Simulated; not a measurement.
# Ag5Ce, r2SCAN0: a self-consistent calculation at fixed positions

Program: an electronic-structure code (development build), plane waves with its own PAW datasets. The cell is a known structure type with other elements put in, at an estimated volume. It was generated, and needn't be a real material.

## Input

Lengths are in Å, energies in eV and positions fractional. Keys for the starting density, mixing and convergence are left out.

```yaml
crystal:
  lattice:
    - [2.8690961, 4.96941858, 0.0]
    - [-2.8690961, 4.96941858, 0.0]
    - [0.0, 0.0, 4.84952031]
  atoms:
    - { symbol: Ag, position: [0.5, 0.5, 0.5], spin: 0.0 }
    - { symbol: Ag, position: [0.5, 0.0, 0.5], spin: 0.0 }
    - { symbol: Ag, position: [0.0, 0.5, 0.5], spin: 0.0 }
    - { symbol: Ag, position: [0.3333, 0.3334, 0.0], spin: 0.0 }
    - { symbol: Ag, position: [0.6666, 0.6667, 0.0], spin: 0.0 }
    - { symbol: Ce, position: [0.0, 0.0, 0.0], spin: 1.0 }
kpoints:
  mp_grid: { grid: [2, 2, 2], shift: [0, 0, 0] }
magnetization:
  spin_polarized: true
scf:
  occupations: { method: methfessel_paxton, width: 0.0312 }
hamiltonian:
  pseudopotentials: { kind: paw }
  xc: r2scan0
basis:
  ecutwfc: 500
```

## Result

The hybrid ran on the mesh above. Its free energy and density were then corrected to a 4×4×4 mesh, by adding the change that an r2SCAN run showed between the two meshes.

- Free energy: -44606.2782 eV per cell, -7434.3797 eV per atom (its zero depends on the PAW datasets)
- Valence electrons: 107
- k-points at the start of the run: 6
- Spin: collinear
- Total spin moment of the cell: about 2.0 μB

Electrons near each atom are the smooth valence density's integral over a sphere (radii in Å: Ag 1.40, Ce 1.40). The spheres may overlap, only waves up to 11 Å⁻¹ are summed, and the values aren't ionic charges. The spin moments are the program's own, from other spheres that don't overlap.

| Atom | Electrons | Spin moment, μB |
|---|---|---|
| Ag 1 | 18.07 | 0.00 |
| Ag 2 | 18.07 | 0.00 |
| Ag 3 | 18.07 | 0.00 |
| Ag 4 | 18.08 | -0.01 |
| Ag 5 | 18.08 | -0.01 |
| Ce 6 | 9.09 | 1.01 |

Long-wave Fourier components of the smooth valence density, as its integral over the cell times exp(-iG·r), in electrons:

| h k l | d, Å | Re | Im |
|---|---|---|---|
| 0 1 0 | 4.969 | -24.5 | 0.01 |
| 1 0 0 | 4.969 | -24.5 | -0.01 |
| 1 1 0 | 4.969 | -24.5 | 0.00 |
| 0 0 1 | 4.849 | -8.25 | 0.00 |
| 0 1 1 | 3.471 | 5.55 | 0.00 |
| 0 1 -1 | 3.471 | 5.55 | 0.00 |
| 1 0 1 | 3.471 | 5.55 | 0.00 |
| 1 0 -1 | 3.471 | 5.55 | 0.00 |
| 1 1 1 | 3.471 | 5.55 | 0.00 |
| 1 1 -1 | 3.471 | 5.55 | 0.00 |
| 1 -1 0 | 2.869 | 16.3 | 0.02 |
| 1 2 0 | 2.869 | 16.4 | -0.01 |
| 2 1 0 | 2.869 | 16.4 | 0.01 |
| 0 2 0 | 2.485 | 24.7 | 0.01 |

This state isn't known to be the ground state. A hybrid can settle in a wrong state on a partly filled d or f shell, so these values are doubtful.
